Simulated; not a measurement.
# Ag2K4Al8, r2SCAN: a self-consistent calculation at fixed positions

Program: an electronic-structure code (development build), plane waves with its own PAW datasets. The cell is a known structure type with other elements put in, at an estimated volume. It was generated, and needn't be a real material.

## Input

Lengths are in Å, energies in eV and positions fractional. Keys for the starting density, mixing and convergence are left out.

```yaml
crystal:
  lattice:
    - [6.395044, 0.0, 0.0]
    - [3.197522, -6.533662, 0.0]
    - [0.0, 0.0, -6.657797]
  atoms:
    - { symbol: Ag, position: [0.5, 0.0, 0.5] }
    - { symbol: Ag, position: [0.0, 0.0, 0.0] }
    - { symbol: K, position: [0.14307, 0.71386, 0.481] }
    - { symbol: K, position: [0.35693, 0.28614, 0.981] }
    - { symbol: K, position: [0.85693, 0.28614, 0.519] }
    - { symbol: K, position: [0.64307, 0.71386, 0.019] }
    - { symbol: Al, position: [0.6611, 0.6778, 0.4301] }
    - { symbol: Al, position: [0.8389, 0.3222, 0.9301] }
    - { symbol: Al, position: [0.3389, 0.3222, 0.5699] }
    - { symbol: Al, position: [0.1611, 0.6778, 0.0699] }
    - { symbol: Al, position: [0.2782, 0.9436, 0.75] }
    - { symbol: Al, position: [0.2218, 0.0564, 0.25] }
    - { symbol: Al, position: [0.7218, 0.0564, 0.25] }
    - { symbol: Al, position: [0.7782, 0.9436, 0.75] }
kpoints:
  mp_grid: { grid: [3, 3, 3], shift: [0.0, 0.0, 0.0] }
magnetization:
  spin_polarized: false
scf:
  occupations: { method: tetrahedron }
  lower_state_search: "off"
hamiltonian:
  pseudopotentials: { kind: paw }
  xc: r2scan
basis:
  ecutwfc: 500
```

## Result

- Free energy: -25681.2697 eV per cell, -1834.3764 eV per atom (its zero depends on the PAW datasets)
- Valence electrons: 98
- k-points at the start of the run: 8
- Spin: not polarised

Electrons near each atom are the smooth valence density's integral over a sphere (radii in Å: Ag 1.40, K 1.40, Al 1.40). The spheres may overlap, only waves up to 11 Å⁻¹ are summed, and the values aren't ionic charges.

| Atom | Electrons |
|---|---|
| Ag 1 | 19.04 |
| Ag 2 | 19.04 |
| K 3 | 8.14 |
| K 4 | 8.14 |
| K 5 | 8.14 |
| K 6 | 8.14 |
| Al 7 | 2.30 |
| Al 8 | 2.30 |
| Al 9 | 2.30 |
| Al 10 | 2.30 |
| Al 11 | 2.30 |
| Al 12 | 2.30 |
| Al 13 | 2.30 |
| Al 14 | 2.30 |

Long-wave Fourier components of the smooth valence density, as its integral over the cell times exp(-iG·r), in electrons:

| h k l | d, Å | Re | Im |
|---|---|---|---|
| 0 1 0 | 6.534 | 31.6 | 0.00 |
| 0 1 1 | 4.663 | 3.38 | 0.00 |
| 0 1 -1 | 4.663 | -3.38 | 0.00 |
| 1 0 1 | 4.349 | 17.2 | 0.00 |
| 1 0 -1 | 4.349 | 17.2 | 0.00 |
| 1 1 1 | 4.349 | 17.2 | 0.00 |
| 1 1 -1 | 4.349 | 17.2 | 0.00 |
| 0 0 2 | 3.329 | 47.0 | 0.00 |
| 0 2 0 | 3.267 | 8.02 | 0.00 |
| 2 1 0 | 3.197 | 47.4 | 0.00 |
| 1 2 1 | 3.167 | 42.8 | 0.00 |
| 1 2 -1 | 3.167 | 42.8 | 0.00 |
| 1 -1 1 | 3.167 | 42.8 | 0.00 |
| 1 -1 -1 | 3.167 | 42.8 | 0.00 |

This state isn't known to be the ground state.
